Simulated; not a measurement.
# Tl2Se4Al2, a composed functional: a self-consistent calculation at fixed positions

Program: an electronic-structure code (development build), plane waves with its own PAW datasets. The cell is strained, with displaced atoms. It was generated, and needn't be a real material.

## Input

Lengths are in Å, energies in eV and positions fractional. Keys for the starting density, mixing and convergence are left out.

```yaml
crystal:
  lattice:
    - [-0.117604, 0.072464, 6.260097]
    - [3.758434, -4.009174, 3.007879]
    - [3.874101, 4.007237, -3.159063]
  atoms:
    - { symbol: Tl, position: [0.239288, 0.00612, 0.987336] }
    - { symbol: Tl, position: [0.753705, 0.995003, 0.990018] }
    - { symbol: Se, position: [0.668147, 0.492743, 0.837821] }
    - { symbol: Se, position: [0.164581, 0.164723, 0.509481] }
    - { symbol: Se, position: [0.335721, 0.496873, 0.150722] }
    - { symbol: Se, position: [0.832717, 0.840294, 0.501644] }
    - { symbol: Al, position: [0.747791, 0.497372, 0.500527] }
    - { symbol: Al, position: [0.260181, 0.497854, 0.515434] }
kpoints:
  mp_grid: { grid: [4, 3, 3], shift: [0.0, 0.0, 0.5] }
magnetization:
  spin_polarized: false
scf:
  occupations: { method: gaussian, width: 0.08 }
  lower_state_search: "off"
hamiltonian:
  pseudopotentials: { kind: paw }
  xc: { exchange: { pbe: 0.39, b88: 0.61 }, correlation: pbesol }
basis:
  ecutwfc: 420
```

## Result

- Free energy: -45989.9826 eV per cell, -5748.7478 eV per atom (its zero depends on the PAW datasets)
- Energy extrapolated to zero smearing: -45989.9826 eV per cell
- Valence electrons: 96
- k-points at the start of the run: 19
- Spin: not polarised

Electrons near each atom are the smooth valence density's integral over a sphere (radii in Å: Tl 1.40, Se 1.40, Al 1.40). The spheres may overlap, only waves up to 11 Å⁻¹ are summed, and the values aren't ionic charges.

| Atom | Electrons |
|---|---|
| Tl 1 | 11.23 |
| Tl 2 | 11.22 |
| Se 3 | 15.13 |
| Se 4 | 15.11 |
| Se 5 | 15.05 |
| Se 6 | 15.08 |
| Al 7 | 2.19 |
| Al 8 | 2.16 |

Long-wave Fourier components of the smooth valence density, as its integral over the cell times exp(-iG·r), in electrons:

| h k l | d, Å | Re | Im |
|---|---|---|---|
| 0 0 1 | 5.550 | 4.83 | 3.19 |
| 0 1 0 | 5.549 | 4.01 | -1.28 |
| 1 0 0 | 5.004 | 0.82 | 0.30 |
| 1 0 -1 | 4.931 | -1.60 | -1.27 |
| 1 1 -1 | 4.894 | 0.64 | 0.54 |
| 1 1 0 | 4.748 | 1.45 | 0.39 |
| 0 1 -1 | 4.044 | -8.34 | -1.39 |
| 0 1 1 | 3.814 | -6.90 | 0.80 |
| 1 -1 0 | 3.155 | 34.9 | 0.05 |
| 2 1 -1 | 3.128 | 29.4 | 0.61 |
| 1 0 1 | 3.106 | -32.3 | -0.19 |
| 1 1 -2 | 3.099 | -31.8 | 0.54 |
| 1 -1 -1 | 3.079 | -31.2 | -0.57 |
| 1 0 -2 | 3.054 | 34.4 | -0.95 |

This state isn't known to be the ground state.
